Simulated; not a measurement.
# PbO3Fe, a composed functional: a self-consistent calculation at fixed positions

Program: an electronic-structure code (development build), plane waves with its own PAW datasets. The cell is a known structure type with other elements put in, at an estimated volume. It was generated, and needn't be a real material.

## Input

Lengths are in Å, energies in eV and positions fractional. Keys for the starting density, mixing and convergence are left out.

```yaml
crystal:
  lattice:
    - [2.86627853, 2.86968492, 0.0]
    - [2.86627853, -2.86968492, 0.0]
    - [0.0, 0.0, -4.0234961]
  atoms:
    - { symbol: Pb, position: [0.0, 0.0, 0.0] }
    - { symbol: O, position: [0.482, 0.038, 0.5] }
    - { symbol: O, position: [0.962, 0.518, 0.5] }
    - { symbol: O, position: [0.48, 0.52, 0.0] }
    - { symbol: Fe, position: [0.469, 0.531, 0.5] }
kpoints:
  mp_grid: { grid: [5, 5, 5], shift: [0.0, 0.0, 0.5] }
magnetization:
  spin_polarized: false
scf:
  occupations: { method: fermi_dirac }
  lower_state_search: "off"
hamiltonian:
  pseudopotentials: { kind: paw }
  xc: { exchange: { rpw86: 0.6, pbe: 0.4 }, correlation: pbe }
basis:
  ecutwfc: 420
```

## Result

- Free energy: -18162.0559 eV per cell, -3632.4112 eV per atom (its zero depends on the PAW datasets)
- Energy extrapolated to zero smearing: -18161.9306 eV per cell
- Valence electrons: 48
- k-points at the start of the run: 27
- Spin: not polarised

Electrons near each atom are the smooth valence density's integral over a sphere (radii in Å: Pb 1.40, O 0.95, Fe 1.40). The spheres may overlap, only waves up to 11 Å⁻¹ are summed, and the values aren't ionic charges.

| Atom | Electrons |
|---|---|
| Pb 1 | 11.69 |
| O 2 | 5.53 |
| O 3 | 5.53 |
| O 4 | 5.54 |
| Fe 5 | 15.90 |

Long-wave Fourier components of the smooth valence density, as the integral over the cell of the density times exp(-iG·r), in electrons:

| h k l | d, Å | Re | Im |
|---|---|---|---|
| 0 1 0 | 4.056 | -8.37 | 2.49 |
| 1 0 0 | 4.056 | -8.37 | -2.49 |
| 0 0 1 | 4.024 | -8.54 | 0.00 |
| 1 -1 0 | 2.870 | 13.3 | 2.26 |
| 1 1 0 | 2.866 | 13.8 | 0.00 |
| 0 1 1 | 2.856 | 13.6 | -1.04 |
| 0 1 -1 | 2.856 | 13.6 | -1.04 |
| 1 0 1 | 2.856 | 13.6 | 1.04 |
| 1 0 -1 | 2.856 | 13.6 | 1.04 |
| 1 -1 1 | 2.336 | 6.92 | -0.24 |
| 1 -1 -1 | 2.336 | 6.92 | -0.24 |
| 1 1 1 | 2.334 | 6.70 | 0.00 |
| 1 1 -1 | 2.334 | 6.70 | 0.00 |
| 0 2 0 | 2.028 | 20.8 | -6.04 |

This state isn't known to be the ground state. Spin polarisation was switched off, and a magnetic state may lie much lower.
